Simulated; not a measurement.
# In12Co4, r2SCAN: a self-consistent calculation at fixed positions

Program: an electronic-structure code (development build), plane waves with its own PAW datasets. The cell is a known structure type with other elements put in, at an estimated volume. It was generated, and needn't be a real material.

## Input

Lengths are in Å, energies in eV and positions fractional. Keys for the starting density, mixing and convergence are left out.

```yaml
crystal:
  lattice:
    - [6.963699, 0.0, 0.0]
    - [0.0, 6.963699, 0.0]
    - [0.0, 0.0, 7.18501]
  atoms:
    - { symbol: In, position: [0.157, 0.157, 0.264] }
    - { symbol: In, position: [0.343, 0.657, 0.764] }
    - { symbol: In, position: [0.843, 0.843, 0.264] }
    - { symbol: In, position: [0.657, 0.343, 0.764] }
    - { symbol: In, position: [0.657, 0.343, 0.236] }
    - { symbol: In, position: [0.843, 0.843, 0.736] }
    - { symbol: In, position: [0.343, 0.657, 0.236] }
    - { symbol: In, position: [0.157, 0.157, 0.736] }
    - { symbol: In, position: [0.0, 0.5, 0.0] }
    - { symbol: In, position: [0.0, 0.5, 0.5] }
    - { symbol: In, position: [0.5, 0.0, 0.5] }
    - { symbol: In, position: [0.5, 0.0, 0.0] }
    - { symbol: Co, position: [0.343, 0.343, 0.0] }
    - { symbol: Co, position: [0.157, 0.843, 0.5] }
    - { symbol: Co, position: [0.657, 0.657, 0.0] }
    - { symbol: Co, position: [0.843, 0.157, 0.5] }
kpoints:
  mp_grid: { grid: [3, 3, 3], shift: [0.5, 0.5, 0.0] }
magnetization:
  spin_polarized: false
scf:
  occupations: { method: fermi_dirac, width: 0.0189 }
  lower_state_search: "off"
hamiltonian:
  pseudopotentials: { kind: paw }
  xc: r2scan
basis:
  ecutwfc: 500
```

## Result

- Free energy: -87867.8429 eV per cell, -5491.7402 eV per atom (its zero depends on the PAW datasets)
- Energy extrapolated to zero smearing: -87867.8377 eV per cell
- Valence electrons: 224
- k-points at the start of the run: 6
- Spin: not polarised

Electrons near each atom are the smooth valence density's integral over a sphere (radii in Å: In 1.40, Co 1.39). The spheres may overlap, only waves up to 11 Å⁻¹ are summed, and the values aren't ionic charges.

| Atom | Electrons |
|---|---|
| In 1 | 11.46 |
| In 2 | 11.46 |
| In 3 | 11.46 |
| In 4 | 11.46 |
| In 5 | 11.46 |
| In 6 | 11.46 |
| In 7 | 11.46 |
| In 8 | 11.46 |
| In 9 | 11.52 |
| In 10 | 11.52 |
| In 11 | 11.52 |
| In 12 | 11.52 |
| Co 13 | 16.66 |
| Co 14 | 16.66 |
| Co 15 | 16.66 |
| Co 16 | 16.66 |

Long-wave Fourier components of the smooth valence density, as its integral over the cell times exp(-iG·r), in electrons:

| h k l | d, Å | Re | Im |
|---|---|---|---|
| 0 1 1 | 5.000 | -37.6 | 0.00 |
| 0 1 -1 | 5.000 | -37.6 | 0.00 |
| 1 0 1 | 5.000 | -37.6 | 0.00 |
| 1 0 -1 | 5.000 | -37.6 | 0.00 |
| 1 1 0 | 4.924 | 2.29 | 0.00 |
| 1 -1 0 | 4.924 | 2.29 | 0.00 |
| 1 1 1 | 4.062 | -35.6 | 0.00 |
| 1 1 -1 | 4.062 | -35.6 | 0.00 |
| 1 -1 1 | 4.062 | 35.6 | 0.00 |
| 1 -1 -1 | 4.062 | 35.6 | 0.00 |
| 0 0 2 | 3.592 | 21.3 | 0.00 |
| 0 2 0 | 3.482 | -14.1 | 0.00 |
| 2 0 0 | 3.482 | -14.1 | 0.00 |
| 1 2 0 | 3.114 | -8.25 | 0.00 |

This state isn't known to be the ground state.
